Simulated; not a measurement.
# ZrRb2Cl6, PBE: a self-consistent calculation at fixed positions

Program: an electronic-structure code (development build), plane waves with its own PAW datasets. The cell is strained, with displaced atoms. It was generated, and needn't be a real material.

## Input

Lengths are in Å, energies in eV and positions fractional. Keys for the starting density, mixing and convergence are left out.

```yaml
crystal:
  lattice:
    - [0.018941, 4.925793, 4.93795]
    - [4.93614, 0.014137, 4.942754]
    - [4.918743, 4.9132, 0.031534]
  atoms:
    - { symbol: Zr, position: [0.039144, 0.027489, 0.921969] }
    - { symbol: Rb, position: [0.209504, 0.242948, 0.290368] }
    - { symbol: Rb, position: [0.691243, 0.763976, 0.765714] }
    - { symbol: Cl, position: [0.732394, 0.219531, 0.262914] }
    - { symbol: Cl, position: [0.277863, 0.787827, 0.184551] }
    - { symbol: Cl, position: [0.198278, 0.773008, 0.737391] }
    - { symbol: Cl, position: [0.761561, 0.180974, 0.778533] }
    - { symbol: Cl, position: [0.232489, 0.310001, 0.765815] }
    - { symbol: Cl, position: [0.753622, 0.749914, 0.252258] }
kpoints:
  mp_grid: { grid: [3, 3, 3], shift: [0.5, 0.5, 0.0] }
magnetization:
  spin_polarized: false
scf:
  occupations: { method: methfessel_paxton, width: 0.0118 }
  lower_state_search: "off"
hamiltonian:
  pseudopotentials: { kind: paw }
  xc: pbe
basis:
  ecutwfc: 420
```

## Result

- Free energy: -17210.6525 eV per cell, -1912.2947 eV per atom (its zero depends on the PAW datasets)
- Energy extrapolated to zero smearing: -17210.6525 eV per cell
- Valence electrons: 72
- k-points at the start of the run: 14
- Spin: not polarised

Electrons near each atom are the smooth valence density's integral over a sphere (radii in Å: Zr 1.40, Rb 1.40, Cl 1.28). The spheres may overlap, only waves up to 11 Å⁻¹ are summed, and the values aren't ionic charges.

| Atom | Electrons |
|---|---|
| Zr 1 | 10.38 |
| Rb 2 | 7.46 |
| Rb 3 | 7.48 |
| Cl 4 | 6.22 |
| Cl 5 | 6.28 |
| Cl 6 | 6.37 |
| Cl 7 | 6.42 |
| Cl 8 | 6.26 |
| Cl 9 | 6.21 |

Long-wave Fourier components of the smooth valence density, as the integral over the cell of the density times exp(-iG·r), in electrons:

| h k l | d, Å | Re | Im |
|---|---|---|---|
| 1 1 1 | 5.704 | 7.16 | 0.90 |
| 0 1 0 | 5.682 | 13.8 | -0.70 |
| 1 0 0 | 5.675 | 9.69 | -1.92 |
| 0 0 1 | 5.655 | 10.1 | 4.56 |
| 1 1 0 | 4.924 | 5.60 | -3.35 |
| 0 1 1 | 4.918 | 5.86 | 4.78 |
| 1 0 1 | 4.912 | 6.81 | 2.60 |
| 1 2 1 | 3.493 | 8.63 | 2.57 |
| 2 1 1 | 3.487 | 6.35 | 8.24 |
| 1 1 2 | 3.476 | 7.16 | -2.77 |
| 1 -1 0 | 3.475 | 8.12 | 4.76 |
| 0 1 -1 | 3.468 | 8.08 | -1.29 |
| 1 0 -1 | 3.467 | 4.77 | -4.61 |
| 2 2 1 | 2.979 | 3.99 | -2.71 |

This state isn't known to be the ground state.
